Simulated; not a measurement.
# Rb2Na2S2, PBE: a self-consistent calculation at fixed positions

Program: an electronic-structure code (development build), plane waves with its own PAW datasets. The cell is a crystal's, with a point defect. It was generated, and needn't be a real material.

## Input

Lengths are in Å, energies in eV and positions fractional. Keys for the starting density, mixing and convergence are left out.

```yaml
crystal:
  lattice:
    - [4.68262, 0.032112, 0.033178]
    - [0.032112, 4.668991, -0.04407]
    - [0.053405, -0.070938, 7.442981]
  atoms:
    - { symbol: Rb, position: [0.988072, 0.51306, 0.640952] }
    - { symbol: Rb, position: [0.532384, 0.971068, 0.344973] }
    - { symbol: Na, position: [0.037663, 0.018222, 0.963262] }
    - { symbol: S, position: [0.45959, 0.471151, 0.02312] }
    - { symbol: Na, position: [0.007409, 0.532217, 0.225476] }
    - { symbol: S, position: [0.470147, 0.087857, 0.794282] }
kpoints:
  mp_grid: { grid: [4, 4, 3], shift: [0.0, 0.0, 0.0] }
magnetization:
  spin_polarized: false
scf:
  occupations: { method: fermi_dirac }
  lower_state_search: "off"
hamiltonian:
  pseudopotentials: { kind: paw }
  xc: pbe
basis:
  ecutwfc: 420
```

## Result

- Free energy: -11313.0410 eV per cell, -1885.5068 eV per atom (its zero depends on the PAW datasets)
- Energy extrapolated to zero smearing: -11312.9948 eV per cell
- Valence electrons: 48
- k-points at the start of the run: 26
- Spin: not polarised

Electrons near each atom are the smooth valence density's integral over a sphere (radii in Å: Rb 1.40, Na 1.40, S 1.32). The spheres may overlap, only waves up to 11 Å⁻¹ are summed, and the values aren't ionic charges.

| Atom | Electrons |
|---|---|
| Rb 1 | 7.48 |
| Rb 2 | 7.50 |
| Na 3 | 8.40 |
| S 4 | 5.22 |
| Na 5 | 8.40 |
| S 6 | 5.27 |

Long-wave Fourier components of the smooth valence density, as the integral over the cell of the density times exp(-iG·r), in electrons:

| h k l | d, Å | Re | Im |
|---|---|---|---|
| 0 0 1 | 7.441 | 7.11 | -2.32 |
| 1 0 0 | 4.682 | 6.46 | -2.46 |
| 0 1 0 | 4.668 | -0.45 | -0.80 |
| 1 0 1 | 3.989 | 4.00 | -3.78 |
| 0 1 -1 | 3.989 | -0.51 | -6.39 |
| 1 0 -1 | 3.937 | 1.69 | -3.77 |
| 0 1 1 | 3.921 | 7.44 | 1.24 |
| 0 0 2 | 3.721 | -3.18 | 1.46 |
| 1 1 0 | 3.329 | -9.67 | 1.88 |
| 1 -1 0 | 3.283 | -8.01 | -2.74 |
| 1 1 -1 | 3.043 | 10.4 | -5.98 |
| 1 1 1 | 3.035 | 13.4 | 4.44 |
| 1 -1 1 | 3.030 | 15.0 | 4.05 |
| 1 -1 -1 | 2.978 | 9.49 | -7.30 |

This state isn't known to be the ground state.
